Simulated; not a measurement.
# ZrRb2Cl5, PBE: a self-consistent calculation at fixed positions

Program: an electronic-structure code (development build), plane waves with its own PAW datasets. The cell is a crystal's, with a point defect. It was generated, and needn't be a real material.

## Input

Lengths are in Å, energies in eV and positions fractional. Keys for the starting density, mixing and convergence are left out.

```yaml
crystal:
  lattice:
    - [0.024138, 4.866335, 5.063498]
    - [5.21598, -0.088584, 5.17622]
    - [5.255759, 5.018836, -0.128363]
  atoms:
    - { symbol: Zr, position: [0.990274, 0.993516, 0.037996] }
    - { symbol: Rb, position: [0.23928, 0.266322, 0.230771] }
    - { symbol: Rb, position: [0.715057, 0.797038, 0.720819] }
    - { symbol: Cl, position: [0.219613, 0.772784, 0.235886] }
    - { symbol: Cl, position: [0.230126, 0.733631, 0.798941] }
    - { symbol: Cl, position: [0.741222, 0.274296, 0.740531] }
    - { symbol: Cl, position: [0.255087, 0.227959, 0.763817] }
    - { symbol: Cl, position: [0.780259, 0.786535, 0.195298] }
kpoints:
  mp_grid: { grid: [3, 3, 3], shift: [0.5, 0.5, 0.0] }
magnetization:
  spin_polarized: false
scf:
  occupations: { method: fermi_dirac }
  lower_state_search: "off"
hamiltonian:
  pseudopotentials: { kind: paw }
  xc: pbe
total_charge: -2
basis:
  ecutwfc: 420
```

## Result

- Free energy: -16116.8817 eV per cell, -2014.6102 eV per atom (its zero depends on the PAW datasets)
- Energy extrapolated to zero smearing: -16116.7431 eV per cell
- Valence electrons: 67
- k-points at the start of the run: 14
- Spin: not polarised

Electrons near each atom are the smooth valence density's integral over a sphere (radii in Å: Zr 1.40, Rb 1.40, Cl 1.28). The spheres may overlap, only waves up to 11 Å⁻¹ are summed, and the values aren't ionic charges.

| Atom | Electrons |
|---|---|
| Zr 1 | 10.63 |
| Rb 2 | 7.48 |
| Rb 3 | 7.48 |
| Cl 4 | 6.49 |
| Cl 5 | 6.30 |
| Cl 6 | 6.26 |
| Cl 7 | 6.29 |
| Cl 8 | 6.46 |

Long-wave Fourier components of the smooth valence density, as its integral over the cell times exp(-iG·r), in electrons:

| h k l | d, Å | Re | Im |
|---|---|---|---|
| 0 0 1 | 6.047 | 13.6 | 3.63 |
| 0 1 0 | 5.985 | 12.5 | 5.61 |
| 1 1 1 | 5.844 | 11.8 | 4.46 |
| 1 0 0 | 5.806 | 11.0 | -5.17 |
| 0 1 1 | 5.223 | 12.5 | 0.01 |
| 1 1 0 | 5.180 | 2.27 | 4.38 |
| 1 0 1 | 4.982 | 2.52 | -8.35 |
| 1 0 -1 | 3.683 | 13.6 | 2.68 |
| 0 1 -1 | 3.679 | 3.93 | 3.79 |
| 1 2 1 | 3.673 | 13.0 | -2.13 |
| 1 1 2 | 3.628 | 12.3 | 1.25 |
| 1 -1 0 | 3.583 | 12.2 | 0.45 |
| 2 1 1 | 3.509 | 4.14 | 1.74 |
| 1 1 -1 | 3.163 | 4.47 | -0.10 |

This state isn't known to be the ground state.
